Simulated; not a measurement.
# H2Tm, r2SCAN: a self-consistent calculation at fixed positions

Program: an electronic-structure code (development build), plane waves with its own PAW datasets. The cell is a known structure type with other elements put in, then strained and with its atoms displaced. It was generated, and needn't be a real material.

## Input

Lengths are in Å, energies in eV and positions fractional. Keys for the starting density, mixing and convergence are left out.

```yaml
crystal:
  lattice:
    - [0.000781, 2.670591, 2.672418]
    - [2.654941, 0.001855, 2.671344]
    - [2.650546, 2.665121, 0.006251]
  atoms:
    - { symbol: H, position: [0.210306, 0.289857, 0.222774] }
    - { symbol: H, position: [0.813496, 0.694387, 0.74915] }
    - { symbol: Tm, position: [0.987839, 0.043096, 0.986936] }
kpoints:
  mp_grid: { grid: [6, 6, 6], shift: [0.5, 0.5, 0.0] }
magnetization:
  spin_polarized: false
scf:
  occupations: { method: fermi_dirac }
  lower_state_search: standard
hamiltonian:
  pseudopotentials: { kind: paw }
  xc: r2scan
basis:
  ecutwfc: 500
```

## Result

- Free energy: -12955.8001 eV per cell, -4318.6000 eV per atom (its zero depends on the PAW datasets)
- Energy extrapolated to zero smearing: -12955.6508 eV per cell
- Valence electrons: 25
- k-points at the start of the run: 108
- Spin: not polarised

Electrons near each atom are the smooth valence density's integral over a sphere (radii in Å: H 0.66, Tm 1.40). The spheres may overlap, only waves up to 11 Å⁻¹ are summed, and the values aren't ionic charges.

| Atom | Electrons |
|---|---|
| H 1 | 0.69 |
| H 2 | 0.70 |
| Tm 3 | 20.91 |

Long-wave Fourier components of the smooth valence density, as its integral over the cell times exp(-iG·r), in electrons:

| h k l | d, Å | Re | Im |
|---|---|---|---|
| 1 1 1 | 3.078 | 15.8 | -1.80 |
| 1 0 0 | 3.077 | 16.5 | 1.18 |
| 0 1 0 | 3.075 | 15.0 | -4.29 |
| 0 0 1 | 3.068 | 16.1 | 1.33 |
| 1 1 0 | 2.669 | 13.0 | -2.82 |
| 1 0 1 | 2.667 | 13.2 | 2.31 |
| 0 1 1 | 2.652 | 13.0 | -2.96 |
| 2 1 1 | 1.889 | 11.9 | -0.40 |
| 0 1 -1 | 1.884 | 11.2 | -3.83 |
| 1 2 1 | 1.883 | 11.1 | -4.00 |
| 1 -1 0 | 1.882 | 11.1 | 3.64 |
| 1 0 -1 | 1.879 | 11.8 | -0.20 |
| 1 1 2 | 1.879 | 11.9 | -0.20 |
| 2 2 1 | 1.610 | 8.73 | -2.72 |

This state isn't known to be the ground state.
